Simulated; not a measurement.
# PrNi2Si2, PBE: a self-consistent calculation at fixed positions

Program: an electronic-structure code (development build), plane waves with its own PAW datasets. The cell matches entry 1537830 of the Crystallography Open Database, at 0.973 times its volume per atom.

## Input

Lengths are in Å, energies in eV and positions fractional. Keys for the starting density, mixing and convergence are left out.

```yaml
crystal:
  lattice:
    - [0.0, 4.005675, 0.0]
    - [4.005675, 0.0, 0.0]
    - [2.002837, 2.002837, -4.765098]
  atoms:
    - { symbol: Pr, position: [0.0, 0.0, 0.0] }
    - { symbol: Ni, position: [0.75, 0.25, 0.5] }
    - { symbol: Ni, position: [0.25, 0.75, 0.5] }
    - { symbol: Si, position: [0.371, 0.371, 0.258] }
    - { symbol: Si, position: [0.629, 0.629, 0.742] }
kpoints:
  mp_grid: { grid: [5, 5, 4], shift: [0.5, 0.5, 0.0] }
magnetization:
  spin_polarized: false
scf:
  occupations: { method: fermi_dirac }
  lower_state_search: "off"
hamiltonian:
  pseudopotentials: { kind: paw }
  xc: pbe
basis:
  ecutwfc: 420
```

## Result

- Free energy: -19889.2869 eV per cell, -3977.8574 eV per atom (its zero depends on the PAW datasets)
- Energy extrapolated to zero smearing: -19889.0757 eV per cell
- Valence electrons: 57
- k-points at the start of the run: 33
- Spin: not polarised

Electrons near each atom are the smooth valence density's integral over a sphere (radii in Å: Pr 1.40, Ni 1.38, Si 1.40). The spheres may overlap, only waves up to 11 Å⁻¹ are summed, and the values aren't ionic charges.

| Atom | Electrons |
|---|---|
| Pr 1 | 10.48 |
| Ni 2 | 17.96 |
| Ni 3 | 17.96 |
| Si 4 | 3.73 |
| Si 5 | 3.73 |

Long-wave Fourier components of the smooth valence density, as its integral over the cell times exp(-iG·r), in electrons:

| h k l | d, Å | Re | Im |
|---|---|---|---|
| 0 0 1 | 4.765 | -23.2 | 0.00 |
| 0 1 0 | 3.693 | 4.80 | 0.00 |
| 0 1 1 | 3.693 | 4.80 | 0.00 |
| 1 0 0 | 3.693 | 4.80 | 0.00 |
| 1 0 1 | 3.693 | 4.80 | 0.00 |
| 1 -1 0 | 2.832 | -19.7 | 0.00 |
| 1 1 1 | 2.832 | -19.7 | 0.00 |
| 0 1 2 | 2.489 | 4.84 | 0.00 |
| 0 1 -1 | 2.489 | 4.84 | 0.00 |
| 1 0 2 | 2.489 | 4.84 | 0.00 |
| 1 0 -1 | 2.489 | 4.84 | 0.00 |
| 1 1 0 | 2.435 | 28.0 | 0.00 |
| 1 1 2 | 2.435 | 28.0 | 0.00 |
| 1 -1 1 | 2.435 | 28.0 | 0.00 |

This state isn't known to be the ground state.
